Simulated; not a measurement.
# Se2Au3B, PBE: a self-consistent calculation at fixed positions

Program: an electronic-structure code (development build), plane waves with its own PAW datasets. The cell is a known structure type with other elements put in, then strained and with its atoms displaced. It was generated, and needn't be a real material.

## Input

Lengths are in Å, energies in eV and positions fractional. Keys for the starting density, mixing and convergence are left out.

```yaml
crystal:
  lattice:
    - [5.82124, -0.056556, -0.114684]
    - [-2.959599, 5.206811, 0.089689]
    - [-0.095038, 0.030952, 4.626211]
  atoms:
    - { symbol: Se, position: [0.62346, 0.257983, 0.258755] }
    - { symbol: Se, position: [0.281888, 0.625197, 0.686857] }
    - { symbol: Au, position: [0.52629, 0.98994, 0.891076] }
    - { symbol: Au, position: [0.964486, 0.456473, 0.023437] }
    - { symbol: Au, position: [0.487354, 0.49279, 0.985735] }
    - { symbol: B, position: [0.025632, 0.022835, 0.4938] }
kpoints:
  mp_grid: { grid: [4, 4, 4], shift: [0.5, 0.5, 0.5] }
magnetization:
  spin_polarized: false
scf:
  occupations: { method: fermi_dirac, width: 0.0835 }
  lower_state_search: "off"
hamiltonian:
  pseudopotentials: { kind: paw }
  xc: pbe
basis:
  ecutwfc: 420
```

## Result

- Free energy: -50532.6767 eV per cell, -8422.1128 eV per atom (its zero depends on the PAW datasets)
- Energy extrapolated to zero smearing: -50532.6634 eV per cell
- Valence electrons: 92
- k-points at the start of the run: 32
- Spin: not polarised

Electrons near each atom are the smooth valence density's integral over a sphere (radii in Å: Se 1.40, Au 1.40, B 1.15). The spheres may overlap, only waves up to 11 Å⁻¹ are summed, and the values aren't ionic charges.

| Atom | Electrons |
|---|---|
| Se 1 | 16.17 |
| Se 2 | 16.06 |
| Au 3 | 18.34 |
| Au 4 | 18.43 |
| Au 5 | 18.25 |
| B 6 | 1.81 |

Long-wave Fourier components of the smooth valence density, as its integral over the cell times exp(-iG·r), in electrons:

| h k l | d, Å | Re | Im |
|---|---|---|---|
| 0 1 0 | 5.178 | -23.8 | -8.32 |
| 1 -1 0 | 5.113 | -30.1 | 6.07 |
| 1 0 0 | 5.031 | -26.4 | 0.67 |
| 0 0 1 | 4.623 | 34.3 | 7.68 |
| 1 -1 -1 | 3.502 | 11.5 | 3.35 |
| 0 1 1 | 3.470 | -33.9 | -4.03 |
| 1 0 -1 | 3.454 | -28.3 | 12.7 |
| 0 1 -1 | 3.428 | 7.01 | -7.52 |
| 1 -1 1 | 3.361 | -27.3 | -3.04 |
| 1 0 1 | 3.357 | 7.65 | 2.74 |
| 1 -2 0 | 2.993 | 8.32 | -9.01 |
| 1 1 0 | 2.944 | 7.67 | 9.97 |
| 2 -1 0 | 2.908 | 9.45 | -3.05 |
| 0 2 0 | 2.589 | 19.7 | -1.52 |

This state isn't known to be the ground state.
